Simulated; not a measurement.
# Sr2P2O8H4, a composed functional: a self-consistent calculation at fixed positions

Program: an electronic-structure code (development build), plane waves with its own PAW datasets. The cell is a known structure type with other elements put in, then strained and with its atoms displaced. It was generated, and needn't be a real material.

## Input

Lengths are in Å, energies in eV and positions fractional. Keys for the starting density, mixing and convergence are left out.

```yaml
crystal:
  lattice:
    - [-3.705832, 3.653317, 3.333534]
    - [3.720447, -3.676893, 3.374246]
    - [3.600747, 3.571808, -3.358666]
  atoms:
    - { symbol: Sr, position: [0.498516, 0.494444, 0.001858] }
    - { symbol: Sr, position: [0.234971, 0.738516, 0.486046] }
    - { symbol: P, position: [0.981696, 0.000739, 0.988274] }
    - { symbol: P, position: [0.735537, 0.249456, 0.495663] }
    - { symbol: O, position: [0.223053, 0.281556, 0.228907] }
    - { symbol: O, position: [0.711497, 0.943855, 0.942768] }
    - { symbol: O, position: [0.059336, 0.00605, 0.773466] }
    - { symbol: O, position: [0.005274, 0.77539, 0.05814] }
    - { symbol: O, position: [0.538218, 0.270326, 0.556219] }
    - { symbol: O, position: [0.038492, 0.469834, 0.729359] }
    - { symbol: O, position: [0.685865, 0.960722, 0.427655] }
    - { symbol: O, position: [0.746817, 0.303946, 0.273437] }
    - { symbol: H, position: [0.360352, 0.274605, 0.401092] }
    - { symbol: H, position: [0.727443, 0.12669, 0.101826] }
    - { symbol: H, position: [0.868672, 0.980425, 0.604966] }
    - { symbol: H, position: [0.024557, 0.629592, 0.900125] }
kpoints:
  mp_grid: { grid: [4, 4, 4], shift: [0.0, 0.0, 0.0] }
magnetization:
  spin_polarized: false
scf:
  occupations: { method: cold, width: 0.1381 }
  lower_state_search: "off"
hamiltonian:
  pseudopotentials: { kind: paw }
  xc: { exchange: { pbe: 0.21, rpbe: 0.79 }, correlation: pbesol }
basis:
  ecutwfc: 420
```

## Result

- Free energy: -13264.2953 eV per cell, -829.0185 eV per atom (its zero depends on the PAW datasets)
- Energy extrapolated to zero smearing: -13264.2934 eV per cell
- Valence electrons: 82
- k-points at the start of the run: 36
- Spin: not polarised

Electrons near each atom are the smooth valence density's integral over a sphere (radii in Å: Sr 1.40, P 1.39, O 0.95, H 0.66). The spheres may overlap, only waves up to 11 Å⁻¹ are summed, and the values aren't ionic charges.

| Atom | Electrons |
|---|---|
| Sr 1 | 8.07 |
| Sr 2 | 8.07 |
| P 3 | 9.75 |
| P 4 | 10.25 |
| O 5 | 5.99 |
| O 6 | 6.05 |
| O 7 | 5.98 |
| O 8 | 5.91 |
| O 9 | 6.11 |
| O 10 | 5.92 |
| O 11 | 5.92 |
| O 12 | 6.03 |
| H 13 | 0.86 |
| H 14 | 0.82 |
| H 15 | 0.79 |
| H 16 | 0.80 |

Long-wave Fourier components of the smooth valence density, as its integral over the cell times exp(-iG·r), in electrons:

| h k l | d, Å | Re | Im |
|---|---|---|---|
| 1 -1 0 | 5.217 | 0.01 | 0.34 |
| 0 0 1 | 5.068 | 0.19 | -1.06 |
| 0 1 0 | 4.955 | 3.82 | -5.41 |
| 1 0 -1 | 4.935 | 4.59 | -5.31 |
| 0 1 -1 | 4.932 | 5.09 | 4.94 |
| 1 0 0 | 4.898 | 4.93 | 5.12 |
| 1 -1 -1 | 3.659 | 19.1 | -0.34 |
| 1 -1 1 | 3.611 | 18.7 | 1.43 |
| 1 1 -1 | 3.354 | -1.31 | -0.19 |
| 1 -2 0 | 2.971 | 8.38 | 8.33 |
| 2 -1 -1 | 2.955 | 7.99 | -7.48 |
| 1 -2 1 | 2.953 | -7.12 | 8.34 |
| 2 -1 0 | 2.934 | -6.87 | -8.09 |
| 0 1 1 | 2.909 | -5.30 | 7.50 |

This state isn't known to be the ground state.
